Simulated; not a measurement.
# CuSe, r2SCAN: a self-consistent calculation at fixed positions

Program: an electronic-structure code (development build), plane waves with its own PAW datasets. The cell is a known structure type with other elements put in, at an estimated volume. It was generated, and needn't be a real material.

## Input

Lengths are in Å, energies in eV and positions fractional. Keys for the starting density, mixing and convergence are left out.

```yaml
crystal:
  lattice:
    - [0.0, 2.59884857, 2.59884857]
    - [2.59884857, 0.0, 2.59884857]
    - [2.59884857, 2.59884857, 0.0]
  atoms:
    - { symbol: Cu, position: [0.0, 0.0, 0.0], spin: 1.0 }
    - { symbol: Se, position: [0.5, 0.5, 0.5] }
kpoints:
  mp_grid: { grid: [6, 6, 6], shift: [0.0, 0.0, 0.0] }
magnetization:
  spin_polarized: true
scf:
  occupations: { method: fermi_dirac }
hamiltonian:
  pseudopotentials: { kind: paw }
  xc: r2scan
basis:
  ecutwfc: 500
```

## Result

- Free energy: -12109.5665 eV per cell, -6054.7832 eV per atom (its zero depends on the PAW datasets)
- Energy extrapolated to zero smearing: -12109.5386 eV per cell
- Valence electrons: 35
- k-points at the start of the run: 16
- Spin: collinear, with every site's spin moment under 0.01 μB

Electrons near each atom are the smooth valence density's integral over a sphere (radii in Å: Cu 1.40, Se 1.40). The spheres may overlap, only waves up to 11 Å⁻¹ are summed, and the values aren't ionic charges.

| Atom | Electrons |
|---|---|
| Cu 1 | 18.34 |
| Se 2 | 15.07 |

Long-wave Fourier components of the smooth valence density, as the integral over the cell of the density times exp(-iG·r), in electrons:

| h k l | d, Å | Re | Im |
|---|---|---|---|
| 0 1 0 | 3.001 | 3.67 | 0.00 |
| 1 0 0 | 3.001 | 3.67 | 0.00 |
| 1 1 1 | 3.001 | 3.67 | 0.00 |
| 0 0 1 | 3.001 | 3.67 | 0.00 |
| 0 1 1 | 2.599 | 23.3 | 0.00 |
| 1 0 1 | 2.599 | 23.3 | 0.00 |
| 1 1 0 | 2.599 | 23.3 | 0.00 |
| 1 -1 0 | 1.838 | 17.8 | 0.00 |
| 1 2 1 | 1.838 | 17.8 | 0.00 |
| 2 1 1 | 1.838 | 17.8 | 0.00 |
| 0 1 -1 | 1.838 | 17.8 | 0.00 |
| 1 0 -1 | 1.838 | 17.8 | 0.00 |
| 1 1 2 | 1.838 | 17.8 | 0.00 |
| 0 2 1 | 1.567 | 3.20 | 0.00 |

This state isn't known to be the ground state.
